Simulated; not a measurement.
# P2Ag2K4, LDA: a self-consistent calculation at fixed positions

Program: an electronic-structure code (development build), plane waves with its own PAW datasets. The cell is strained, with displaced atoms. It was generated, and needn't be a real material.

## Input

Lengths are in Å, energies in eV and positions fractional. Keys for the starting density, mixing and convergence are left out.

```yaml
crystal:
  lattice:
    - [4.749776, 3.858184, -5.2e-05]
    - [4.725551, -3.827288, -0.065071]
    - [0.03958, -0.0504, -5.799704]
  atoms:
    - { symbol: P, position: [0.20011, 0.756544, 0.782292] }
    - { symbol: P, position: [0.732069, 0.248607, 0.237123] }
    - { symbol: Ag, position: [0.476393, 0.510474, 0.983037] }
    - { symbol: Ag, position: [0.508035, 0.480335, 0.463958] }
    - { symbol: K, position: [0.635902, 0.92554, 0.721088] }
    - { symbol: K, position: [0.322015, 0.077568, 0.275454] }
    - { symbol: K, position: [0.944019, 0.722657, 0.297648] }
    - { symbol: K, position: [0.019721, 0.265775, 0.700836] }
kpoints:
  mp_grid: { grid: [3, 3, 3], shift: [0.0, 0.5, 0.0] }
magnetization:
  spin_polarized: false
scf:
  occupations: { method: fermi_dirac }
  lower_state_search: "off"
hamiltonian:
  pseudopotentials: { kind: paw }
  xc: lda
basis:
  ecutwfc: 420
```

## Result

- Free energy: -22355.1328 eV per cell, -2794.3916 eV per atom (its zero depends on the PAW datasets)
- Energy extrapolated to zero smearing: -22355.1321 eV per cell
- Valence electrons: 84
- k-points at the start of the run: 14
- Spin: not polarised

Electrons near each atom are the smooth valence density's integral over a sphere (radii in Å: P 1.39, Ag 1.40, K 1.40). The spheres may overlap, only waves up to 11 Å⁻¹ are summed, and the values aren't ionic charges.

| Atom | Electrons |
|---|---|
| P 1 | 4.43 |
| P 2 | 4.66 |
| Ag 3 | 18.24 |
| Ag 4 | 18.23 |
| K 5 | 7.88 |
| K 6 | 7.90 |
| K 7 | 7.87 |
| K 8 | 7.87 |

Long-wave Fourier components of the smooth valence density, as the integral over the cell of the density times exp(-iG·r), in electrons:

| h k l | d, Å | Re | Im |
|---|---|---|---|
| 1 0 0 | 5.988 | -26.7 | -0.94 |
| 0 1 0 | 5.949 | -22.4 | -1.15 |
| 0 0 1 | 5.799 | -5.44 | -2.08 |
| 1 1 0 | 4.737 | 22.0 | 1.65 |
| 0 1 1 | 4.199 | -2.25 | 5.59 |
| 1 0 -1 | 4.175 | -1.38 | -5.74 |
| 1 0 1 | 4.156 | -3.57 | -1.66 |
| 0 1 -1 | 4.107 | -1.40 | 0.89 |
| 1 -1 0 | 3.842 | 23.0 | -0.84 |
| 1 1 1 | 3.694 | 8.46 | -0.21 |
| 1 1 -1 | 3.644 | -0.56 | 1.61 |
| 1 -1 -1 | 3.229 | 20.3 | 8.40 |
| 1 -1 1 | 3.178 | -21.0 | 1.09 |
| 2 0 0 | 2.994 | 26.3 | 1.97 |

This state isn't known to be the ground state.
